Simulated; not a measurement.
# B4Os4, a composed functional: a self-consistent calculation at fixed positions

Program: an electronic-structure code (development build), plane waves with its own PAW datasets. The cell is a known structure type with other elements put in, at an estimated volume. It was generated, and needn't be a real material.

## Input

Lengths are in Å, energies in eV and positions fractional. Keys for the starting density, mixing and convergence are left out.

```yaml
crystal:
  lattice:
    - [4.15337985, 0.0, 0.0]
    - [0.0, 4.15337985, 0.0]
    - [0.0, 0.0, 4.15337985]
  atoms:
    - { symbol: B, position: [0.84, 0.84, 0.84] }
    - { symbol: B, position: [0.66, 0.16, 0.34] }
    - { symbol: B, position: [0.34, 0.66, 0.16] }
    - { symbol: B, position: [0.16, 0.34, 0.66] }
    - { symbol: Os, position: [0.14, 0.14, 0.14] }
    - { symbol: Os, position: [0.36, 0.86, 0.64] }
    - { symbol: Os, position: [0.64, 0.36, 0.86] }
    - { symbol: Os, position: [0.86, 0.64, 0.36] }
kpoints:
  mp_grid: { grid: [4, 4, 4], shift: [0.0, 0.0, 0.0] }
magnetization:
  spin_polarized: false
scf:
  occupations: { method: cold, width: 0.0257 }
  lower_state_search: "off"
hamiltonian:
  pseudopotentials: { kind: paw }
  xc: { exchange: b88, correlation: pbe }
basis:
  ecutwfc: 420
```

## Result

- Free energy: -46314.6843 eV per cell, -5789.3355 eV per atom (its zero depends on the PAW datasets)
- Energy extrapolated to zero smearing: -46314.6843 eV per cell
- Valence electrons: 76
- k-points at the start of the run: 11
- Spin: not polarised

Electrons near each atom are the smooth valence density's integral over a sphere (radii in Å: B 1.15, Os 1.40). The spheres may overlap, only waves up to 11 Å⁻¹ are summed, and the values aren't ionic charges.

| Atom | Electrons |
|---|---|
| B 1 | 3.46 |
| B 2 | 3.46 |
| B 3 | 3.46 |
| B 4 | 3.46 |
| Os 5 | 16.03 |
| Os 6 | 16.03 |
| Os 7 | 16.03 |
| Os 8 | 16.03 |

Long-wave Fourier components of the smooth valence density, as the integral over the cell of the density times exp(-iG·r), in electrons:

| h k l | d, Å | Re | Im |
|---|---|---|---|
| 0 1 1 | 2.937 | 0.00 | -15.1 |
| 0 1 -1 | 2.937 | 0.00 | -15.1 |
| 1 0 1 | 2.937 | 0.00 | -15.1 |
| 1 0 -1 | 2.937 | 0.00 | 15.1 |
| 1 1 0 | 2.937 | 0.00 | -15.1 |
| 1 -1 0 | 2.937 | 0.00 | -15.1 |
| 1 1 1 | 2.398 | 7.74 | 10.4 |
| 1 1 -1 | 2.398 | 7.74 | -10.4 |
| 1 -1 1 | 2.398 | 7.74 | -10.4 |
| 1 -1 -1 | 2.398 | 7.74 | 10.4 |
| 0 0 2 | 2.077 | -5.06 | 0.00 |
| 0 2 0 | 2.077 | -5.06 | 0.00 |
| 2 0 0 | 2.077 | -5.06 | 0.00 |
| 0 1 2 | 1.857 | 0.00 | -10.3 |

This state isn't known to be the ground state.
